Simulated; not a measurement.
# Pt2Sb2, PBE: a self-consistent calculation at fixed positions

Program: an electronic-structure code (development build), plane waves with its own PAW datasets. The cell is a known structure type with other elements put in, then strained and with its atoms displaced. It was generated, and needn't be a real material.

## Input

Lengths are in Å, energies in eV and positions fractional. Keys for the starting density, mixing and convergence are left out.

```yaml
crystal:
  lattice:
    - [4.312105, 0.050272, -0.042732]
    - [-2.112516, 3.509664, 0.013338]
    - [-0.054369, -0.011794, 5.370842]
  atoms:
    - { symbol: Pt, position: [0.067829, 0.062865, 0.967918] }
    - { symbol: Pt, position: [0.015379, 0.973164, 0.483165] }
    - { symbol: Sb, position: [0.360261, 0.683366, 0.216274] }
    - { symbol: Sb, position: [0.653091, 0.334141, 0.72794] }
kpoints:
  mp_grid: { grid: [5, 5, 4], shift: [0.0, 0.0, 0.5] }
magnetization:
  spin_polarized: false
scf:
  occupations: { method: fermi_dirac }
  lower_state_search: "off"
hamiltonian:
  pseudopotentials: { kind: paw }
  xc: pbe
basis:
  ecutwfc: 420
```

## Result

- Free energy: -38016.2146 eV per cell, -9504.0537 eV per atom (its zero depends on the PAW datasets)
- Energy extrapolated to zero smearing: -38016.1868 eV per cell
- Valence electrons: 66
- k-points at the start of the run: 50
- Spin: not polarised

Electrons near each atom are the smooth valence density's integral over a sphere (radii in Å: Pt 1.40, Sb 1.40). The spheres may overlap, only waves up to 11 Å⁻¹ are summed, and the values aren't ionic charges.

| Atom | Electrons |
|---|---|
| Pt 1 | 17.24 |
| Pt 2 | 17.16 |
| Sb 3 | 13.16 |
| Sb 4 | 13.22 |

Long-wave Fourier components of the smooth valence density, as its integral over the cell times exp(-iG·r), in electrons:

| h k l | d, Å | Re | Im |
|---|---|---|---|
| 0 0 1 | 5.370 | 0.66 | 1.60 |
| 1 0 0 | 3.720 | 12.0 | -6.04 |
| 1 -1 0 | 3.642 | 16.0 | -3.84 |
| 0 1 0 | 3.534 | 14.6 | -2.20 |
| 1 0 -1 | 3.086 | 11.7 | -7.36 |
| 1 -1 -1 | 3.035 | -15.7 | 4.11 |
| 1 0 1 | 3.030 | -14.7 | -4.49 |
| 1 -1 1 | 2.994 | 15.3 | 6.49 |
| 0 1 -1 | 2.958 | -17.3 | -3.13 |
| 0 1 1 | 2.946 | 15.3 | -3.18 |
| 0 0 2 | 2.685 | 3.46 | 0.36 |
| 1 0 -2 | 2.197 | 20.1 | -11.1 |
| 1 -1 -2 | 2.176 | 17.6 | -8.01 |
| 1 0 2 | 2.157 | 21.0 | 2.72 |

This state isn't known to be the ground state.
